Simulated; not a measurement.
# EuAg4In7, PBE: a self-consistent calculation at fixed positions

Program: an electronic-structure code (development build), plane waves with its own PAW datasets. The cell is a crystal's, with a point defect. It was generated, and needn't be a real material.

## Input

Lengths are in Å, energies in eV and positions fractional. Keys for the starting density, mixing and convergence are left out.

```yaml
crystal:
  lattice:
    - [0.028992, 0.059804, 5.746932]
    - [4.899758, -4.762711, 2.847222]
    - [4.790337, 4.682283, -2.797834]
  atoms:
    - { symbol: Eu, position: [0.98838, 0.976511, 0.983941] }
    - { symbol: Ag, position: [0.462787, 0.001659, 0.486943] }
    - { symbol: Ag, position: [0.55045, 0.462823, 0.996628] }
    - { symbol: Ag, position: [0.964631, 0.976187, 0.478481] }
    - { symbol: Ag, position: [0.990502, 0.510658, 0.020496] }
    - { symbol: In, position: [0.976824, 0.354398, 0.358065] }
    - { symbol: In, position: [0.381954, 0.628689, 0.354414] }
    - { symbol: In, position: [0.987592, 0.673154, 0.645698] }
    - { symbol: In, position: [0.641655, 0.359654, 0.664541] }
    - { symbol: In, position: [0.482384, 0.779654, 0.798192] }
    - { symbol: In, position: [0.291987, 0.220899, 0.788992] }
    - { symbol: In, position: [0.471829, 0.202778, 0.201692] }
kpoints:
  mp_grid: { grid: [4, 3, 3], shift: [0.5, 0.0, 0.0] }
magnetization:
  spin_polarized: false
scf:
  occupations: { method: fermi_dirac }
  lower_state_search: "off"
hamiltonian:
  pseudopotentials: { kind: paw }
  xc: pbe
basis:
  ecutwfc: 420
```

## Result

- Free energy: -78307.1093 eV per cell, -6525.5924 eV per atom (its zero depends on the PAW datasets)
- Energy extrapolated to zero smearing: -78306.6240 eV per cell
- Valence electrons: 184
- k-points at the start of the run: 18
- Spin: not polarised

Electrons near each atom are the smooth valence density's integral over a sphere (radii in Å: Eu 1.40, Ag 1.40, In 1.40). The spheres may overlap, only waves up to 11 Å⁻¹ are summed, and the values aren't ionic charges.

| Atom | Electrons |
|---|---|
| Eu 1 | 14.72 |
| Ag 2 | 18.15 |
| Ag 3 | 18.29 |
| Ag 4 | 18.14 |
| Ag 5 | 18.17 |
| In 6 | 11.50 |
| In 7 | 11.51 |
| In 8 | 11.55 |
| In 9 | 11.58 |
| In 10 | 11.57 |
| In 11 | 11.60 |
| In 12 | 11.59 |

Long-wave Fourier components of the smooth valence density, as its integral over the cell times exp(-iG·r), in electrons:

| h k l | d, Å | Re | Im |
|---|---|---|---|
| 0 1 0 | 6.842 | -4.97 | -8.69 |
| 0 0 1 | 6.727 | -2.61 | 7.86 |
| 1 1 0 | 4.965 | 6.47 | 2.65 |
| 1 0 0 | 4.964 | -2.68 | -2.76 |
| 1 0 -1 | 4.920 | 5.13 | 6.47 |
| 1 1 -1 | 4.871 | 0.91 | 2.98 |
| 0 1 1 | 4.844 | -43.5 | -4.73 |
| 0 1 -1 | 4.751 | -24.1 | -7.61 |
| 1 1 1 | 3.467 | 6.59 | -2.42 |
| 1 -1 -1 | 3.467 | 3.65 | -17.2 |
| 1 2 0 | 3.465 | 3.55 | 17.4 |
| 1 -1 0 | 3.464 | 2.37 | -17.9 |
| 1 0 1 | 3.449 | -0.39 | -0.99 |
| 0 2 0 | 3.421 | 31.4 | 7.64 |

This state isn't known to be the ground state.
